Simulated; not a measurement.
# Sn3Rh3Tm3, r2SCAN +U: a self-consistent calculation at fixed positions

Program: an electronic-structure code (development build), plane waves with its own PAW datasets. The cell is strained, with displaced atoms. It was generated, and needn't be a real material.

## Input

Lengths are in Å, energies in eV and positions fractional. Keys for the starting density, mixing and convergence are left out.

```yaml
crystal:
  lattice:
    - [3.682387, 6.42382, 0.020374]
    - [-3.693813, 6.430416, 0.038336]
    - [-0.008794, 0.016595, 3.65574]
  atoms:
    - { symbol: Sn, position: [0.75491, 0.268995, 0.459291], spin: 0.0 }
    - { symbol: Sn, position: [0.250545, 0.98836, 0.464481], spin: 0.0 }
    - { symbol: Sn, position: [0.051042, 0.680304, 0.570213], spin: 0.0 }
    - { symbol: Rh, position: [0.343636, 0.343793, 0.423336], spin: 1.0 }
    - { symbol: Rh, position: [0.674493, 0.632977, 0.472389], spin: -1.0 }
    - { symbol: Tm, position: [0.420598, 0.607773, 0.989291], spin: 2.0 }
    - { symbol: Tm, position: [0.59549, 0.991623, 0.976183], spin: -2.0 }
    - { symbol: Tm, position: [0.030074, 0.340807, 0.017306], spin: 2.0 }
    - { symbol: Rh, position: [0.972167, 0.022732, 0.987526], spin: -1.0 }
kpoints:
  mp_grid: { grid: [3, 3, 5], shift: [0.0, 0.0, 0.0] }
magnetization:
  spin_polarized: true
scf:
  occupations: { method: fermi_dirac, width: 0.0534 }
hamiltonian:
  pseudopotentials: { kind: paw }
  xc: r2scan
  hubbard:
    projectors: all-electron-ortho-atomic
    sites:
      - { species: Rh, l: d, u_eff: 3.43 }
      - { species: Tm, l: f, u_eff: 2.83 }
basis:
  ecutwfc: 500
```

## Result

- Free energy: -76128.2160 eV per cell, -8458.6907 eV per atom (its zero depends on the PAW datasets)
- Energy extrapolated to zero smearing: -76128.1867 eV per cell
- Valence electrons: 162
- k-points at the start of the run: 23
- Spin: collinear
- Total spin moment of the cell: about 2.0 μB

Electrons near each atom are the smooth valence density's integral over a sphere (radii in Å: Sn 1.40, Rh 1.40, Tm 1.40). The spheres may overlap, only waves up to 11 Å⁻¹ are summed, and the values aren't ionic charges. The spin moments are the program's own, from other spheres that don't overlap.

| Atom | Electrons | Spin moment, μB |
|---|---|---|
| Sn 1 | 12.73 | 0.00 |
| Sn 2 | 12.59 | 0.00 |
| Sn 3 | 12.47 | 0.00 |
| Rh 4 | 16.62 | 0.01 |
| Rh 5 | 16.64 | 0.00 |
| Tm 6 | 20.95 | 1.94 |
| Tm 7 | 20.75 | -1.85 |
| Tm 8 | 20.99 | 1.94 |
| Rh 9 | 16.81 | 0.01 |

Long-wave Fourier components of the smooth valence density, as its integral over the cell times exp(-iG·r), in electrons:

| h k l | d, Å | Re | Im |
|---|---|---|---|
| 1 1 0 | 6.427 | 3.98 | -9.51 |
| 0 1 0 | 6.402 | -4.79 | -7.12 |
| 1 0 0 | 6.393 | -3.46 | -2.41 |
| 1 2 0 | 3.708 | -3.66 | 15.3 |
| 2 1 0 | 3.702 | 7.72 | -11.7 |
| 1 -1 0 | 3.688 | 6.23 | 26.2 |
| 0 0 1 | 3.656 | 13.5 | -5.61 |
| 2 2 0 | 3.213 | 7.70 | -9.48 |
| 0 2 0 | 3.201 | 12.9 | -6.84 |
| 2 0 0 | 3.196 | 19.0 | -6.74 |
| 1 1 1 | 3.190 | -2.75 | -1.63 |
| 0 1 1 | 3.187 | 4.66 | 0.94 |
| 1 0 1 | 3.174 | 0.28 | 4.70 |
| 1 0 -1 | 3.173 | 5.37 | -2.23 |

This state isn't known to be the ground state. An open f shell has many self-consistent states, and a run often ends in a higher one.
